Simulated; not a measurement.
# NaTa4C3, r2SCAN: a self-consistent calculation at fixed positions

Program: an electronic-structure code (development build), plane waves with its own PAW datasets. The cell is a known structure type with other elements put in, at an estimated volume. It was generated, and needn't be a real material.

## Input

Lengths are in Å, energies in eV and positions fractional. Keys for the starting density, mixing and convergence are left out.

```yaml
crystal:
  lattice:
    - [1.915289, 3.317372, 0.0]
    - [-1.915289, 3.317372, 0.0]
    - [0.0, -2.211581, 10.063217]
  atoms:
    - { symbol: Na, position: [0.5, 0.5, 0.5] }
    - { symbol: Ta, position: [0.09206, 0.09206, 0.27618] }
    - { symbol: Ta, position: [0.90794, 0.90794, 0.72382] }
    - { symbol: Ta, position: [0.3006, 0.3006, 0.9018] }
    - { symbol: Ta, position: [0.6994, 0.6994, 0.0982] }
    - { symbol: C, position: [0.22599, 0.22599, 0.67797] }
    - { symbol: C, position: [0.77401, 0.77401, 0.32203] }
    - { symbol: C, position: [0.0, 0.0, 0.0] }
kpoints:
  mp_grid: { grid: [6, 6, 2], shift: [0.0, 0.0, 0.0] }
magnetization:
  spin_polarized: false
scf:
  occupations: { method: fermi_dirac, width: 0.0181 }
  lower_state_search: "off"
hamiltonian:
  pseudopotentials: { kind: paw }
  xc: r2scan
basis:
  ecutwfc: 500
```

## Result

- Free energy: -42018.0969 eV per cell, -5252.2621 eV per atom (its zero depends on the PAW datasets)
- Energy extrapolated to zero smearing: -42018.0940 eV per cell
- Valence electrons: 73
- k-points at the start of the run: 26
- Spin: not polarised

Electrons near each atom are the smooth valence density's integral over a sphere (radii in Å: Na 1.40, Ta 1.40, C 1.06). The spheres may overlap, only waves up to 11 Å⁻¹ are summed, and the values aren't ionic charges.

| Atom | Electrons |
|---|---|
| Na 1 | 8.37 |
| Ta 2 | 11.25 |
| Ta 3 | 11.25 |
| Ta 4 | 11.32 |
| Ta 5 | 11.32 |
| C 6 | 3.77 |
| C 7 | 3.77 |
| C 8 | 3.65 |

Long-wave Fourier components of the smooth valence density, as its integral over the cell times exp(-iG·r), in electrons:

| h k l | d, Å | Re | Im |
|---|---|---|---|
| 0 0 1 | 10.063 | 7.64 | 0.00 |
| 0 0 2 | 5.032 | -5.31 | 0.00 |
| 0 0 3 | 3.354 | 3.63 | 0.00 |
| 0 1 0 | 3.297 | 4.09 | 0.00 |
| 1 0 0 | 3.297 | 4.09 | 0.00 |
| 1 1 -1 | 3.297 | 4.09 | 0.00 |
| 0 1 -1 | 3.240 | -1.39 | 0.00 |
| 1 0 -1 | 3.240 | -1.39 | 0.00 |
| 1 1 0 | 3.240 | -1.39 | 0.00 |
| 0 1 1 | 3.037 | 8.25 | 0.00 |
| 1 0 1 | 3.037 | 8.25 | 0.00 |
| 1 1 -2 | 3.037 | 8.25 | 0.00 |
| 0 1 -2 | 2.907 | -25.9 | 0.00 |
| 1 0 -2 | 2.907 | -25.9 | 0.00 |

This state isn't known to be the ground state.
